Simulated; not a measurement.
# Si6Fe3, a composed functional: a self-consistent calculation at fixed positions

Program: an electronic-structure code (development build), plane waves with its own PAW datasets. The cell is a known structure type with other elements put in, then strained and with its atoms displaced. It was generated, and needn't be a real material.

## Input

Lengths are in Å, energies in eV and positions fractional. Keys for the starting density, mixing and convergence are left out.

```yaml
crystal:
  lattice:
    - [2.177793, 3.776937, 0.045733]
    - [-2.177366, 3.77669, 0.012519]
    - [0.047762, 0.048364, 6.416143]
  atoms:
    - { symbol: Si, position: [0.162316, 0.185828, 0.000966] }
    - { symbol: Si, position: [0.846992, 0.312892, 0.669382] }
    - { symbol: Si, position: [0.679299, 0.151497, 0.337932] }
    - { symbol: Si, position: [0.818952, 0.856032, 0.002032] }
    - { symbol: Si, position: [0.18175, 0.638996, 0.665608] }
    - { symbol: Si, position: [0.322936, 0.843963, 0.335149] }
    - { symbol: Fe, position: [0.511401, 0.497676, 0.997555] }
    - { symbol: Fe, position: [0.509911, 0.007569, 0.662985] }
    - { symbol: Fe, position: [0.025525, 0.475938, 0.327682] }
kpoints:
  mp_grid: { grid: [5, 5, 3], shift: [0.5, 0.5, 0.0] }
magnetization:
  spin_polarized: false
scf:
  occupations: { method: cold, width: 0.1322 }
  lower_state_search: "off"
hamiltonian:
  pseudopotentials: { kind: paw }
  xc:
    exchange: { pbe: { weight: 1.0, kappa: 1.108, mu: 0.1136 } }
    correlation: { pbe: { weight: 1.0, beta: 0.0849 } }
basis:
  ecutwfc: 420
```

## Result

- Free energy: -17016.5168 eV per cell, -1890.7241 eV per atom (its zero depends on the PAW datasets)
- Energy extrapolated to zero smearing: -17016.5144 eV per cell
- Valence electrons: 72
- k-points at the start of the run: 38
- Spin: not polarised

Electrons near each atom are the smooth valence density's integral over a sphere (radii in Å: Si 1.40, Fe 1.40). The spheres may overlap, only waves up to 11 Å⁻¹ are summed, and the values aren't ionic charges.

| Atom | Electrons |
|---|---|
| Si 1 | 3.90 |
| Si 2 | 3.88 |
| Si 3 | 3.92 |
| Si 4 | 3.86 |
| Si 5 | 3.85 |
| Si 6 | 3.85 |
| Fe 7 | 16.26 |
| Fe 8 | 16.32 |
| Fe 9 | 16.30 |

Long-wave Fourier components of the smooth valence density, as its integral over the cell times exp(-iG·r), in electrons:

| h k l | d, Å | Re | Im |
|---|---|---|---|
| 0 0 1 | 6.415 | 0.09 | -0.18 |
| 1 1 0 | 3.776 | -11.2 | 1.06 |
| 0 1 0 | 3.773 | -10.7 | -3.27 |
| 1 0 0 | 3.772 | -11.1 | -0.38 |
| 1 0 1 | 3.282 | -12.4 | -17.4 |
| 1 1 1 | 3.276 | 20.2 | -0.82 |
| 0 1 -1 | 3.260 | -10.6 | -17.2 |
| 0 1 1 | 3.244 | -12.4 | 19.0 |
| 1 1 -1 | 3.233 | 22.2 | -2.04 |
| 1 0 -1 | 3.223 | -7.84 | 20.3 |
| 0 0 2 | 3.208 | -0.17 | -0.34 |
| 1 0 2 | 2.469 | -8.80 | 17.5 |
| 1 1 2 | 2.463 | 20.3 | -0.18 |
| 0 1 -2 | 2.450 | -9.38 | 17.5 |

This state isn't known to be the ground state.
